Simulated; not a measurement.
# Au2Ba2, a composed functional: a self-consistent calculation at fixed positions

Program: an electronic-structure code (development build), plane waves with its own PAW datasets. The cell is a known structure type with other elements put in, at an estimated volume, with no exact symmetry. It was generated, and needn't be a real material.

## Input

Lengths are in Å, energies in eV and positions fractional. Keys for the starting density, mixing and convergence are left out.

```yaml
crystal:
  lattice:
    - [2.57962975, 4.54509071, 0.05108682]
    - [-2.58321039, 4.54715783, 0.03516476]
    - [0.01706486, 0.05337241, 5.73140379]
  atoms:
    - { symbol: Au, position: [0.995767, 0.005379, 0.010291] }
    - { symbol: Au, position: [0.994485, 0.01023, 0.496885] }
    - { symbol: Ba, position: [0.324506, 0.353852, 0.253985] }
    - { symbol: Ba, position: [0.667936, 0.667665, 0.750397] }
kpoints:
  mp_grid: { grid: [4, 4, 3], shift: [0.0, 0.0, 0.5] }
magnetization:
  spin_polarized: false
scf:
  occupations: { method: fermi_dirac }
  lower_state_search: "off"
hamiltonian:
  pseudopotentials: { kind: paw }
  xc: { exchange: r2scan, correlation: pbe }
basis:
  ecutwfc: 500
```

## Result

- Free energy: -38253.4587 eV per cell, -9563.3647 eV per atom (its zero depends on the PAW datasets)
- Energy extrapolated to zero smearing: -38253.4179 eV per cell
- Valence electrons: 58
- k-points at the start of the run: 26
- Spin: not polarised

Electrons near each atom are the smooth valence density's integral over a sphere (radii in Å: Au 1.40, Ba 1.40). The spheres may overlap, only waves up to 11 Å⁻¹ are summed, and the values aren't ionic charges.

| Atom | Electrons |
|---|---|
| Au 1 | 17.88 |
| Au 2 | 17.88 |
| Ba 3 | 7.38 |
| Ba 4 | 7.37 |

Long-wave Fourier components of the smooth valence density, as its integral over the cell times exp(-iG·r), in electrons:

| h k l | d, Å | Re | Im |
|---|---|---|---|
| 0 0 1 | 5.731 | -0.19 | -1.39 |
| 1 1 0 | 4.545 | 25.1 | -0.32 |
| 0 1 0 | 4.491 | 24.1 | -1.06 |
| 1 0 0 | 4.488 | 25.0 | 0.81 |
| 1 1 1 | 3.594 | 7.94 | -1.27 |
| 1 0 1 | 3.558 | -7.79 | -1.30 |
| 0 1 1 | 3.542 | -7.35 | -0.10 |
| 1 1 -1 | 3.529 | -7.71 | 1.64 |
| 0 1 -1 | 3.528 | 7.42 | 1.12 |
| 1 0 -1 | 3.509 | 7.69 | 1.29 |
| 0 0 2 | 2.865 | 16.0 | -0.83 |
| 1 2 0 | 2.614 | 25.3 | -1.93 |
| 2 1 0 | 2.612 | 25.4 | 0.15 |
| 1 -1 0 | 2.581 | 24.9 | 2.04 |

This state isn't known to be the ground state.
